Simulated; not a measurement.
# Ga6Ti4, PBE: a self-consistent calculation at fixed positions

Program: an electronic-structure code (development build), plane waves with its own PAW datasets. The cell is a crystal's, with a point defect. It was generated, and needn't be a real material.

## Input

Lengths are in Å, energies in eV and positions fractional. Keys for the starting density, mixing and convergence are left out.

```yaml
crystal:
  lattice:
    - [6.413428, 0.017926, -0.015424]
    - [0.017926, 6.399826, 0.018913]
    - [-0.009843, 0.012069, 4.114071]
  atoms:
    - { symbol: Ga, position: [0.011859, 0.008676, 0.022417] }
    - { symbol: Ti, position: [0.466526, 0.510973, 0.537721] }
    - { symbol: Ga, position: [0.15863, 0.425653, 0.009296] }
    - { symbol: Ga, position: [0.651093, 0.188694, 0.989112] }
    - { symbol: Ga, position: [0.793239, 0.566485, 0.956894] }
    - { symbol: Ga, position: [0.386899, 0.804313, 0.019102] }
    - { symbol: Ga, position: [0.314779, 0.13837, 0.48107] }
    - { symbol: Ti, position: [0.875038, 0.283406, 0.51022] }
    - { symbol: Ti, position: [0.68225, 0.874886, 0.538568] }
    - { symbol: Ti, position: [0.13984, 0.701741, 0.489401] }
kpoints:
  mp_grid: { grid: [3, 3, 5], shift: [0.0, 0.5, 0.0] }
magnetization:
  spin_polarized: false
scf:
  occupations: { method: fermi_dirac }
  lower_state_search: "off"
hamiltonian:
  pseudopotentials: { kind: paw }
  xc: pbe
basis:
  ecutwfc: 420
```

## Result

- Free energy: -32699.0450 eV per cell, -3269.9045 eV per atom (its zero depends on the PAW datasets)
- Energy extrapolated to zero smearing: -32698.9317 eV per cell
- Valence electrons: 126
- k-points at the start of the run: 23
- Spin: not polarised

Electrons near each atom are the smooth valence density's integral over a sphere (radii in Å: Ga 1.40, Ti 1.40). The spheres may overlap, only waves up to 11 Å⁻¹ are summed, and the values aren't ionic charges.

| Atom | Electrons |
|---|---|
| Ga 1 | 12.12 |
| Ti 2 | 11.03 |
| Ga 3 | 12.23 |
| Ga 4 | 12.29 |
| Ga 5 | 12.24 |
| Ga 6 | 12.22 |
| Ga 7 | 12.01 |
| Ti 8 | 10.93 |
| Ti 9 | 10.82 |
| Ti 10 | 10.98 |

Long-wave Fourier components of the smooth valence density, as its integral over the cell times exp(-iG·r), in electrons:

| h k l | d, Å | Re | Im |
|---|---|---|---|
| 1 0 0 | 6.413 | 0.36 | -1.60 |
| 0 1 0 | 6.400 | -2.00 | -2.02 |
| 1 1 0 | 4.543 | 4.68 | -3.75 |
| 1 -1 0 | 4.517 | -8.15 | 6.01 |
| 0 0 1 | 4.114 | 6.05 | 3.25 |
| 1 0 -1 | 3.470 | 16.1 | 8.40 |
| 0 1 1 | 3.470 | -1.58 | -4.15 |
| 1 0 1 | 3.455 | 0.73 | 2.96 |
| 0 1 -1 | 3.451 | 0.49 | 5.11 |
| 2 0 0 | 3.207 | -10.3 | -0.30 |
| 0 2 0 | 3.200 | -0.10 | -5.08 |
| 1 -1 -1 | 3.053 | -7.96 | -0.63 |
| 1 1 1 | 3.051 | 3.95 | -6.41 |
| 1 1 -1 | 3.048 | 3.73 | -3.67 |

This state isn't known to be the ground state.
